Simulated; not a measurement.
# SBeO4, a composed functional: a self-consistent calculation at fixed positions

Program: an electronic-structure code (development build), plane waves with its own PAW datasets. The cell is strained, with displaced atoms. It was generated, and needn't be a real material.

## Input

Lengths are in Å, energies in eV and positions fractional. Keys for the starting density, mixing and convergence are left out.

```yaml
crystal:
  lattice:
    - [0.185567, 4.346265, -0.048305]
    - [4.483112, 0.185567, -0.102764]
    - [2.413301, 2.303032, -3.497868]
  atoms:
    - { symbol: S, position: [0.988323, 0.02087, 0.001718] }
    - { symbol: Be, position: [0.741336, 0.267408, 0.506008] }
    - { symbol: O, position: [0.383975, 0.996925, 0.738565] }
    - { symbol: O, position: [0.990207, 0.110415, 0.275784] }
    - { symbol: O, position: [0.925319, 0.25926, 0.71581] }
    - { symbol: O, position: [0.731927, 0.656394, 0.261313] }
kpoints:
  mp_grid: { grid: [5, 5, 5], shift: [0.5, 0.0, 0.5] }
magnetization:
  spin_polarized: false
scf:
  occupations: { method: fermi_dirac }
  lower_state_search: "off"
hamiltonian:
  pseudopotentials: { kind: paw }
  xc:
    exchange: { pbe: { weight: 1.0, kappa: 0.903, mu: 0.2133 } }
    correlation: lda
basis:
  ecutwfc: 420
```

## Result

- Free energy: -3314.0059 eV per cell, -552.3343 eV per atom (its zero depends on the PAW datasets)
- Energy extrapolated to zero smearing: -3314.0059 eV per cell
- Valence electrons: 32
- k-points at the start of the run: 63
- Spin: not polarised

Electrons near each atom are the smooth valence density's integral over a sphere (radii in Å: S 1.32, Be 1.31, O 0.95). The spheres may overlap, only waves up to 11 Å⁻¹ are summed, and the values aren't ionic charges.

| Atom | Electrons |
|---|---|
| S 1 | 9.78 |
| Be 2 | 5.96 |
| O 3 | 5.97 |
| O 4 | 5.91 |
| O 5 | 6.21 |
| O 6 | 6.07 |

Long-wave Fourier components of the smooth valence density, as the integral over the cell of the density times exp(-iG·r), in electrons:

| h k l | d, Å | Re | Im |
|---|---|---|---|
| 0 1 1 | 3.819 | 8.25 | 5.38 |
| 1 0 1 | 3.693 | 7.90 | -4.95 |
| 0 1 0 | 3.666 | 8.60 | -4.97 |
| 1 0 0 | 3.630 | 7.89 | 5.06 |
| 0 0 1 | 3.419 | -0.44 | -0.03 |
| 1 1 1 | 3.249 | 3.03 | -0.09 |
| 1 -1 0 | 2.989 | 3.25 | 2.32 |
| 1 1 2 | 2.412 | 2.23 | 10.6 |
| 1 1 0 | 2.302 | 0.36 | -10.5 |
| 1 -1 -1 | 2.269 | 1.26 | 9.88 |
| 0 2 1 | 2.234 | -5.32 | 1.14 |
| 1 -1 1 | 2.232 | 1.30 | -10.5 |
| 2 0 1 | 2.167 | -5.90 | 1.73 |
| 0 1 2 | 2.068 | -3.84 | 2.15 |

This state isn't known to be the ground state.
